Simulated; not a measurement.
# Bi2Ca2, PBE: a self-consistent calculation at fixed positions

Program: an electronic-structure code (development build), plane waves with its own PAW datasets. The cell is a known structure type with other elements put in, then strained and with its atoms displaced. It was generated, and needn't be a real material.

## Input

Lengths are in Å, energies in eV and positions fractional. Keys for the starting density, mixing and convergence are left out.

```yaml
crystal:
  lattice:
    - [4.885404, -0.013937, 0.014355]
    - [-2.454772, 4.214458, -0.012866]
    - [0.017951, -0.008215, 6.096912]
  atoms:
    - { symbol: Bi, position: [0.359038, 0.612167, 0.294436] }
    - { symbol: Bi, position: [0.708743, 0.395258, 0.717486] }
    - { symbol: Ca, position: [0.013508, 0.946115, 0.037415] }
    - { symbol: Ca, position: [0.870119, 0.955343, 0.537929] }
kpoints:
  mp_grid: { grid: [4, 4, 3], shift: [0.5, 0.0, 0.0] }
magnetization:
  spin_polarized: false
scf:
  occupations: { method: fermi_dirac }
  lower_state_search: "off"
hamiltonian:
  pseudopotentials: { kind: paw }
  xc: pbe
basis:
  ecutwfc: 420
```

## Result

- Free energy: -28426.5830 eV per cell, -7106.6458 eV per atom (its zero depends on the PAW datasets)
- Energy extrapolated to zero smearing: -28426.5311 eV per cell
- Valence electrons: 50
- k-points at the start of the run: 24
- Spin: not polarised

Electrons near each atom are the smooth valence density's integral over a sphere (radii in Å: Bi 1.40, Ca 1.40). The spheres may overlap, only waves up to 11 Å⁻¹ are summed, and the values aren't ionic charges.

| Atom | Electrons |
|---|---|
| Bi 1 | 13.01 |
| Bi 2 | 13.03 |
| Ca 3 | 8.48 |
| Ca 4 | 8.82 |

Long-wave Fourier components of the smooth valence density, as its integral over the cell times exp(-iG·r), in electrons:

| h k l | d, Å | Re | Im |
|---|---|---|---|
| 0 0 1 | 6.097 | -6.09 | 0.26 |
| 1 -1 0 | 4.235 | 8.20 | 1.61 |
| 1 0 0 | 4.215 | 2.41 | 6.70 |
| 0 1 0 | 4.207 | -3.04 | 4.72 |
| 1 -1 1 | 3.489 | 16.9 | -9.84 |
| 1 0 1 | 3.473 | -12.7 | -2.01 |
| 1 -1 -1 | 3.468 | -14.7 | -3.07 |
| 0 1 -1 | 3.467 | -7.93 | 0.15 |
| 1 0 -1 | 3.461 | 20.5 | -7.67 |
| 0 1 1 | 3.459 | 14.3 | -0.52 |
| 0 0 2 | 3.048 | -4.24 | -4.11 |
| 1 -1 2 | 2.482 | 4.41 | -2.50 |
| 1 0 2 | 2.474 | 18.1 | -3.91 |
| 0 1 -2 | 2.472 | 18.8 | 7.22 |

This state isn't known to be the ground state.
